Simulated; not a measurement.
# SrGa4, r2SCAN: a self-consistent calculation at fixed positions

Program: an electronic-structure code (development build), plane waves with its own PAW datasets. The cell is a known structure type with other elements put in, at an estimated volume, with no exact symmetry. It was generated, and needn't be a real material.

## Input

Lengths are in Å, energies in eV and positions fractional. Keys for the starting density, mixing and convergence are left out.

```yaml
crystal:
  lattice:
    - [-0.06295408, 4.47073023, -0.0732216]
    - [4.61479832, -0.06295408, 0.04008745]
    - [2.22739276, 2.29252866, -5.42292773]
  atoms:
    - { symbol: Sr, position: [0.970145, 0.942051, 0.017398] }
    - { symbol: Ga, position: [0.343665, 0.374865, 0.251921] }
    - { symbol: Ga, position: [0.630313, 0.657457, 0.762762] }
    - { symbol: Ga, position: [0.752111, 0.260563, 0.476896] }
    - { symbol: Ga, position: [0.280011, 0.757017, 0.482698] }
kpoints:
  mp_grid: { grid: [5, 4, 4], shift: [0.5, 0.5, 0.0] }
magnetization:
  spin_polarized: false
scf:
  occupations: { method: fermi_dirac, width: 0.027 }
  lower_state_search: "off"
hamiltonian:
  pseudopotentials: { kind: paw }
  xc: r2scan
basis:
  ecutwfc: 500
```

## Result

- Free energy: -18718.1223 eV per cell, -3743.6245 eV per atom (its zero depends on the PAW datasets)
- Energy extrapolated to zero smearing: -18718.1211 eV per cell
- Valence electrons: 62
- k-points at the start of the run: 40
- Spin: not polarised

Electrons near each atom are the smooth valence density's integral over a sphere (radii in Å: Sr 1.40, Ga 1.40). The spheres may overlap, only waves up to 11 Å⁻¹ are summed, and the values aren't ionic charges.

| Atom | Electrons |
|---|---|
| Sr 1 | 8.04 |
| Ga 2 | 12.17 |
| Ga 3 | 12.02 |
| Ga 4 | 12.03 |
| Ga 5 | 12.01 |

Long-wave Fourier components of the smooth valence density, as the integral over the cell of the density times exp(-iG·r), in electrons:

| h k l | d, Å | Re | Im |
|---|---|---|---|
| 0 0 1 | 5.404 | -14.4 | -3.72 |
| 0 1 0 | 4.269 | -7.69 | 3.72 |
| 0 1 1 | 4.217 | -10.8 | 4.10 |
| 1 0 1 | 4.177 | -8.57 | -0.06 |
| 1 0 0 | 4.082 | -8.81 | 0.30 |
| 1 -1 0 | 3.254 | 4.68 | 3.45 |
| 1 1 1 | 3.166 | 3.75 | 1.43 |
| 0 1 -1 | 2.863 | 17.7 | 1.12 |
| 1 0 2 | 2.850 | 12.2 | -0.56 |
| 1 -1 1 | 2.832 | 22.4 | 0.32 |
| 0 1 2 | 2.816 | 14.6 | -1.25 |
| 1 0 -1 | 2.761 | 18.2 | 2.60 |
| 1 1 2 | 2.745 | 25.8 | 2.43 |
| 1 -1 -1 | 2.745 | 21.4 | -3.13 |

This state isn't known to be the ground state.
